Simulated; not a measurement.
# Pd4Br2Ca4, r2SCANh: a self-consistent calculation at fixed positions

Program: an electronic-structure code (development build), plane waves with its own PAW datasets. The cell is a known structure type with other elements put in, at an estimated volume. It was generated, and needn't be a real material.

## Input

Lengths are in Å, energies in eV and positions fractional. Keys for the starting density, mixing and convergence are left out.

```yaml
crystal:
  lattice:
    - [-5.262837, 0.0, 2.923198]
    - [0.0, 0.0, 5.846397]
    - [0.0, 8.052762, 2.923198]
  atoms:
    - { symbol: Pd, position: [0.82116, 0.56043, 0.25272] }
    - { symbol: Pd, position: [0.17884, 0.63431, 0.74728] }
    - { symbol: Pd, position: [0.67884, 0.63159, 0.75272] }
    - { symbol: Pd, position: [0.32116, 0.06315, 0.24728] }
    - { symbol: Br, position: [0.0, 0.3574, 0.0] }
    - { symbol: Br, position: [0.5, 0.6074, 0.5] }
    - { symbol: Ca, position: [0.83136, 0.97979, 0.40606] }
    - { symbol: Ca, position: [0.16864, 0.21721, 0.59394] }
    - { symbol: Ca, position: [0.66864, 0.06115, 0.90606] }
    - { symbol: Ca, position: [0.33136, 0.63585, 0.09394] }
kpoints:
  mp_grid: { grid: [2, 2, 1], shift: [0, 0, 0] }
magnetization:
  spin_polarized: false
scf:
  occupations: { method: methfessel_paxton, width: 0.011 }
hamiltonian:
  pseudopotentials: { kind: paw }
  xc: r2scanh
basis:
  ecutwfc: 500
```

## Result

The hybrid ran on the mesh above. Its free energy and density were then corrected to a 4×4×3 mesh, by adding the change that an r2SCAN run showed between the two meshes.

- Free energy: -40818.2311 eV per cell, -4081.8231 eV per atom (its zero depends on the PAW datasets)
- Valence electrons: 126
- k-points at the start of the run: 3
- Spin: not polarised

Electrons near each atom are the smooth valence density's integral over a sphere (radii in Å: Pd 1.40, Br 1.40, Ca 1.40). The spheres may overlap, only waves up to 11 Å⁻¹ are summed, and the values aren't ionic charges.

| Atom | Electrons |
|---|---|
| Pd 1 | 17.28 |
| Pd 2 | 17.28 |
| Pd 3 | 17.28 |
| Pd 4 | 17.28 |
| Br 5 | 6.19 |
| Br 6 | 6.19 |
| Ca 7 | 8.32 |
| Ca 8 | 8.31 |
| Ca 9 | 8.32 |
| Ca 10 | 8.31 |

Long-wave Fourier components of the smooth valence density, as its integral over the cell times exp(-iG·r), in electrons:

| h k l | d, Å | Re | Im |
|---|---|---|---|
| 0 1 0 | 4.872 | -16.3 | 18.1 |
| 1 1 0 | 4.872 | -18.1 | -16.3 |
| 1 1 1 | 4.872 | -16.3 | 18.1 |
| 0 1 1 | 4.872 | -18.1 | -16.3 |
| 1 0 1 | 4.405 | -3.03 | 0.00 |
| 1 0 -1 | 4.405 | -3.03 | 0.00 |
| 0 0 2 | 4.026 | -37.7 | 0.00 |
| 1 1 -1 | 3.702 | 16.1 | -8.43 |
| 0 1 2 | 3.702 | 16.1 | -8.42 |
| 0 1 -1 | 3.702 | 8.43 | 16.1 |
| 1 1 2 | 3.702 | 8.42 | 16.1 |
| 1 0 -2 | 3.198 | 20.2 | 0.01 |
| 1 0 2 | 3.198 | -20.2 | 0.01 |
| 1 -1 0 | 2.957 | 1.44 | -4.74 |

This state isn't known to be the ground state.
